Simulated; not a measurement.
# C2PtRb2, Hartree-Fock: a self-consistent calculation at fixed positions

Program: an electronic-structure code (development build), plane waves with its own PAW datasets. The cell is strained, with displaced atoms. It was generated, and needn't be a real material.

## Input

Lengths are in Å, energies in eV and positions fractional. Keys for the starting density, mixing and convergence are left out.

```yaml
crystal:
  lattice:
    - [5.398888, 0.014508, 0.023397]
    - [-2.68688, 4.712874, -0.029616]
    - [0.022768, -0.020133, 5.284876]
  atoms:
    - { symbol: C, position: [0.990447, 0.996435, 0.383722] }
    - { symbol: C, position: [0.998781, 0.001146, 0.611653] }
    - { symbol: Pt, position: [0.993029, 0.996074, 0.9979] }
    - { symbol: Rb, position: [0.337624, 0.671292, 0.269262] }
    - { symbol: Rb, position: [0.668851, 0.332845, 0.726346] }
kpoints:
  mp_grid: { grid: [2, 2, 2], shift: [0, 0, 0] }
magnetization:
  spin_polarized: false
scf:
  occupations: { method: fermi_dirac }
hamiltonian:
  pseudopotentials: { kind: paw }
  xc: hf
basis:
  ecutwfc: 420
```

## Result

The hybrid ran on the mesh above. Its free energy and density were then corrected to a 4×4×4 mesh, by adding the change that a PBE run showed between the two meshes.

- Free energy: -19337.9511 eV per cell, -3867.5902 eV per atom (its zero depends on the PAW datasets)
- Valence electrons: 44
- k-points at the start of the run: 8
- Spin: not polarised

Electrons near each atom are the smooth valence density's integral over a sphere (radii in Å: C 1.06, Pt 1.40, Rb 1.40). The spheres may overlap, only waves up to 11 Å⁻¹ are summed, and the values aren't ionic charges.

| Atom | Electrons |
|---|---|
| C 1 | 4.45 |
| C 2 | 4.45 |
| Pt 3 | 17.33 |
| Rb 4 | 7.46 |
| Rb 5 | 7.46 |

Long-wave Fourier components of the smooth valence density, as its integral over the cell times exp(-iG·r), in electrons:

| h k l | d, Å | Re | Im |
|---|---|---|---|
| 0 0 1 | 5.285 | 8.37 | 0.10 |
| 0 1 0 | 4.720 | 15.4 | 0.49 |
| 1 0 0 | 4.697 | 15.1 | 1.00 |
| 1 -1 0 | 4.676 | 15.0 | 0.50 |
| 0 1 -1 | 3.534 | 0.27 | 0.39 |
| 1 -1 1 | 3.522 | 17.6 | 0.30 |
| 1 0 1 | 3.517 | 0.54 | 0.56 |
| 0 1 1 | 3.507 | 17.7 | 0.39 |
| 1 0 -1 | 3.504 | 17.4 | -0.01 |
| 1 -1 -1 | 3.482 | 0.46 | 0.19 |
| 1 1 0 | 2.725 | 21.2 | 0.61 |
| 1 -2 0 | 2.712 | 21.1 | 0.06 |
| 2 -1 0 | 2.699 | 20.9 | 0.66 |
| 0 0 2 | 2.642 | 3.78 | 0.09 |

This state isn't known to be the ground state.
